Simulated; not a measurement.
# AgCd2Au, a composed functional: a self-consistent calculation at fixed positions

Program: an electronic-structure code (development build), plane waves with its own PAW datasets. The cell is strained, with displaced atoms. It was generated, and needn't be a real material.

## Input

Lengths are in Å, energies in eV and positions fractional. Keys for the starting density, mixing and convergence are left out.

```yaml
crystal:
  lattice:
    - [-0.013204, 3.354284, 3.380238]
    - [3.370943, -0.022159, 3.389194]
    - [3.345564, 3.337861, 0.00322]
  atoms:
    - { symbol: Ag, position: [0.00869, 0.008681, 0.975858] }
    - { symbol: Cd, position: [0.260262, 0.25157, 0.256711] }
    - { symbol: Cd, position: [0.746849, 0.733016, 0.752131] }
    - { symbol: Au, position: [0.513635, 0.481541, 0.521323] }
kpoints:
  mp_grid: { grid: [5, 5, 5], shift: [0.5, 0.5, 0.0] }
magnetization:
  spin_polarized: false
scf:
  occupations: { method: gaussian, width: 0.109 }
  lower_state_search: "off"
hamiltonian:
  pseudopotentials: { kind: paw }
  xc: { exchange: rpbe, correlation: lda }
basis:
  ecutwfc: 420
```

## Result

- Free energy: -37542.5541 eV per cell, -9385.6385 eV per atom (its zero depends on the PAW datasets)
- Energy extrapolated to zero smearing: -37542.5477 eV per cell
- Valence electrons: 78
- k-points at the start of the run: 63
- Spin: not polarised

Electrons near each atom are the smooth valence density's integral over a sphere (radii in Å: Ag 1.40, Cd 1.40, Au 1.40). The spheres may overlap, only waves up to 11 Å⁻¹ are summed, and the values aren't ionic charges.

| Atom | Electrons |
|---|---|
| Ag 1 | 18.10 |
| Cd 2 | 18.79 |
| Cd 3 | 18.80 |
| Au 4 | 17.89 |

Long-wave Fourier components of the smooth valence density, as its integral over the cell times exp(-iG·r), in electrons:

| h k l | d, Å | Re | Im |
|---|---|---|---|
| 0 1 0 | 3.911 | -1.16 | -2.54 |
| 1 0 0 | 3.897 | -0.69 | 0.44 |
| 1 1 1 | 3.877 | 4.22 | 2.09 |
| 0 0 1 | 3.872 | 0.11 | 4.13 |
| 1 1 0 | 3.383 | -2.30 | -1.86 |
| 0 1 1 | 3.365 | -2.34 | 0.50 |
| 1 0 1 | 3.357 | -2.65 | -0.04 |
| 1 -1 0 | 2.390 | 41.8 | -3.42 |
| 1 2 1 | 2.390 | 41.6 | 1.02 |
| 0 1 -1 | 2.385 | 41.3 | 1.85 |
| 1 0 -1 | 2.381 | 41.6 | -1.56 |
| 2 1 1 | 2.381 | 41.4 | -2.38 |
| 1 1 2 | 2.363 | 40.8 | -0.80 |
| 1 2 0 | 2.043 | 4.30 | -2.25 |

This state isn't known to be the ground state.
